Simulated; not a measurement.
# Na2, a composed functional: a self-consistent calculation at fixed positions

Program: an electronic-structure code (development build), plane waves with its own PAW datasets. The cell is a known structure type with other elements put in, then strained and with its atoms displaced. It was generated, and needn't be a real material.

## Input

Lengths are in Å, energies in eV and positions fractional. Keys for the starting density, mixing and convergence are left out.

```yaml
crystal:
  lattice:
    - [0.025237, 2.754631, 2.783825]
    - [2.747484, -0.030479, 2.839541]
    - [2.782948, 2.845811, -0.065943]
  atoms:
    - { symbol: Na, position: [0.988537, 0.993167, 0.983539] }
    - { symbol: Na, position: [0.521227, 0.476434, 0.520241] }
kpoints:
  mp_grid: { grid: [6, 6, 5], shift: [0.0, 0.0, 0.0] }
magnetization:
  spin_polarized: false
scf:
  occupations: { method: tetrahedron }
  lower_state_search: "off"
hamiltonian:
  pseudopotentials: { kind: paw }
  xc: { exchange: rpw86, correlation: pbe }
basis:
  ecutwfc: 420
```

## Result

- Free energy: -2989.6046 eV per cell, -1494.8023 eV per atom (its zero depends on the PAW datasets)
- Valence electrons: 18
- k-points at the start of the run: 92
- Spin: not polarised

Electrons near each atom are the smooth valence density's integral over a sphere (radii in Å: Na 1.40). The spheres may overlap, only waves up to 11 Å⁻¹ are summed, and the values aren't ionic charges.

| Atom | Electrons |
|---|---|
| Na 1 | 8.41 |
| Na 2 | 8.41 |

Long-wave Fourier components of the smooth valence density, as its integral over the cell times exp(-iG·r), in electrons:

| h k l | d, Å | Re | Im |
|---|---|---|---|
| 0 0 1 | 3.310 | 0.02 | 1.57 |
| 0 1 0 | 3.254 | 0.07 | -0.71 |
| 1 1 1 | 3.211 | -0.12 | 2.22 |
| 1 0 0 | 3.171 | 0.04 | 1.37 |
| 1 1 0 | 2.843 | 12.8 | 0.83 |
| 1 0 1 | 2.813 | 12.5 | -0.53 |
| 0 1 1 | 2.752 | 12.6 | 1.06 |
| 0 1 -1 | 2.044 | 10.6 | 1.14 |
| 1 1 2 | 1.989 | 10.2 | 0.42 |
| 1 0 -1 | 1.980 | 10.6 | -0.20 |
| 1 2 1 | 1.974 | 10.4 | 1.55 |
| 2 1 1 | 1.958 | 10.1 | 0.23 |
| 1 -1 0 | 1.946 | 10.2 | -1.30 |
| 1 1 -1 | 1.733 | 0.05 | -0.61 |

This state isn't known to be the ground state.
